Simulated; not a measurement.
# F5TlClCs3, r2SCAN: a self-consistent calculation at fixed positions

Program: an electronic-structure code (development build), plane waves with its own PAW datasets. The cell is a crystal's, with a point defect. It was generated, and needn't be a real material.

## Input

Lengths are in Å, energies in eV and positions fractional. Keys for the starting density, mixing and convergence are left out.

```yaml
crystal:
  lattice:
    - [-0.112755, 6.763841, 0.033808]
    - [6.810938, -0.112755, 0.008435]
    - [3.343104, 3.301544, -4.787971]
  atoms:
    - { symbol: F, position: [0.015797, 0.268628, 0.970883] }
    - { symbol: F, position: [0.269269, 0.964684, 0.023349] }
    - { symbol: F, position: [0.976277, 0.71066, 0.030738] }
    - { symbol: F, position: [0.716838, 0.019695, 0.006445] }
    - { symbol: Tl, position: [0.996772, 0.981404, 0.02234] }
    - { symbol: Cl, position: [0.164624, 0.205202, 0.629548] }
    - { symbol: F, position: [0.784739, 0.796961, 0.38493] }
    - { symbol: Cs, position: [0.47098, 0.460141, 0.057363] }
    - { symbol: Cs, position: [0.736038, 0.227346, 0.504238] }
    - { symbol: Cs, position: [0.244367, 0.79925, 0.481445] }
kpoints:
  mp_grid: { grid: [3, 3, 4], shift: [0.5, 0.0, 0.0] }
magnetization:
  spin_polarized: false
scf:
  occupations: { method: fermi_dirac }
  lower_state_search: "off"
hamiltonian:
  pseudopotentials: { kind: paw }
  xc: r2scan
basis:
  ecutwfc: 500
```

## Result

- Free energy: -33645.2754 eV per cell, -3364.5275 eV per atom (its zero depends on the PAW datasets)
- Energy extrapolated to zero smearing: -33645.2754 eV per cell
- Valence electrons: 82
- k-points at the start of the run: 19
- Spin: not polarised

Electrons near each atom are the smooth valence density's integral over a sphere (radii in Å: F 0.96, Tl 1.40, Cl 1.28, Cs 1.40). The spheres may overlap, only waves up to 11 Å⁻¹ are summed, and the values aren't ionic charges.

| Atom | Electrons |
|---|---|
| F 1 | 6.92 |
| F 2 | 6.88 |
| F 3 | 6.90 |
| F 4 | 6.83 |
| Tl 5 | 14.03 |
| Cl 6 | 6.99 |
| F 7 | 6.92 |
| Cs 8 | 6.72 |
| Cs 9 | 6.71 |
| Cs 10 | 6.72 |

Long-wave Fourier components of the smooth valence density, as its integral over the cell times exp(-iG·r), in electrons:

| h k l | d, Å | Re | Im |
|---|---|---|---|
| 0 1 0 | 5.564 | 21.4 | 0.63 |
| 1 0 0 | 5.557 | 19.4 | 0.77 |
| 0 1 1 | 5.550 | 21.3 | -1.08 |
| 1 0 1 | 5.505 | 18.8 | 0.09 |
| 1 -1 0 | 4.879 | 11.0 | -0.98 |
| 0 0 1 | 4.809 | 20.8 | -5.40 |
| 1 1 1 | 4.720 | 13.8 | 1.43 |
| 1 -1 -1 | 3.434 | 10.2 | 1.66 |
| 1 -1 1 | 3.416 | 2.94 | -3.34 |
| 0 2 1 | 3.404 | 28.2 | -1.21 |
| 1 1 0 | 3.383 | 6.64 | 1.94 |
| 2 0 1 | 3.380 | 29.4 | 3.81 |
| 1 1 2 | 3.353 | 11.5 | -3.14 |
| 1 -2 -1 | 2.937 | -5.68 | 3.32 |

This state isn't known to be the ground state.
